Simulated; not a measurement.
# O7SrCo2Li2, a composed functional: a self-consistent calculation at fixed positions

Program: an electronic-structure code (development build), plane waves with its own PAW datasets. The cell is a known structure type with other elements put in, at an estimated volume. It was generated, and needn't be a real material.

## Input

Lengths are in Å, energies in eV and positions fractional. Keys for the starting density, mixing and convergence are left out.

```yaml
crystal:
  lattice:
    - [-2.76269695, 2.76635172, 0.0]
    - [2.76269695, 0.0, 8.89521238]
    - [2.76269695, 2.76635172, 0.0]
  atoms:
    - { symbol: O, position: [0.2855, 0.571, 0.7145] }
    - { symbol: O, position: [0.7145, 0.429, 0.2855] }
    - { symbol: Sr, position: [0.0, 0.0, 0.0] }
    - { symbol: O, position: [0.5, 0.0, 0.5] }
    - { symbol: Co, position: [0.38456, 0.76912, 0.61544], spin: -0.83 }
    - { symbol: Co, position: [0.61544, 0.23088, 0.38456], spin: -0.83 }
    - { symbol: Li, position: [0.25, 0.5, 0.25] }
    - { symbol: Li, position: [0.75, 0.5, 0.75] }
    - { symbol: O, position: [0.1073, 0.2146, 0.3927] }
    - { symbol: O, position: [0.3927, 0.7854, 0.1073] }
    - { symbol: O, position: [0.8927, 0.7854, 0.6073] }
    - { symbol: O, position: [0.6073, 0.2146, 0.8927] }
kpoints:
  mp_grid: { grid: [5, 2, 5], shift: [0.0, 0.0, 0.0] }
magnetization:
  spin_polarized: true
scf:
  occupations: { method: methfessel_paxton, width: 0.0199 }
  lower_state_search: "off"
hamiltonian:
  pseudopotentials: { kind: paw }
  xc:
    exchange: { pbe: { weight: 1.0, kappa: 0.907, mu: 0.1924 } }
    correlation: { lyp: 1.0 }
basis:
  ecutwfc: 420
```

## Result

- Free energy: -18135.1429 eV per cell, -1511.2619 eV per atom (its zero depends on the PAW datasets)
- Valence electrons: 92
- Spin: collinear
- Total spin moment of the cell: about -5.5 μB

Electrons near each atom are the smooth valence density's integral over a sphere (radii in Å: O 0.95, Sr 1.40, Co 1.39, Li 1.40). The spheres may overlap, only waves up to 11 Å⁻¹ are summed, and the values aren't ionic charges. The spin moments are the program's own, from other spheres that don't overlap.

| Atom | Electrons | Spin moment, μB |
|---|---|---|
| O 1 | 5.62 | -0.23 |
| O 2 | 5.62 | -0.23 |
| Sr 3 | 8.04 | -0.01 |
| O 4 | 5.56 | -0.21 |
| Co 5 | 17.45 | -1.53 |
| Co 6 | 17.45 | -1.53 |
| Li 7 | 3.22 | -0.01 |
| Li 8 | 3.22 | -0.01 |
| O 9 | 5.54 | -0.29 |
| O 10 | 5.54 | -0.29 |
| O 11 | 5.54 | -0.29 |
| O 12 | 5.54 | -0.29 |

Long-wave Fourier components of the smooth valence density, as its integral over the cell times exp(-iG·r), in electrons:

| h k l | d, Å | Re | Im |
|---|---|---|---|
| 0 1 0 | 8.895 | 7.73 | 0.00 |
| 0 2 0 | 4.448 | -23.7 | 0.00 |
| 0 0 1 | 3.818 | -21.7 | 0.00 |
| 0 1 1 | 3.818 | -21.7 | 0.00 |
| 1 0 0 | 3.818 | -21.7 | 0.00 |
| 1 -1 0 | 3.818 | -21.7 | 0.00 |
| 0 1 -1 | 3.264 | 20.8 | 0.00 |
| 0 2 1 | 3.264 | 20.8 | 0.00 |
| 1 1 0 | 3.264 | 20.8 | 0.00 |
| 1 -2 0 | 3.264 | 20.8 | 0.00 |
| 0 3 0 | 2.965 | -16.2 | 0.00 |
| 1 0 1 | 2.766 | 20.0 | 0.00 |
| 1 -1 -1 | 2.763 | 20.0 | 0.00 |
| 1 1 1 | 2.642 | 3.32 | 0.00 |

This state isn't known to be the ground state.
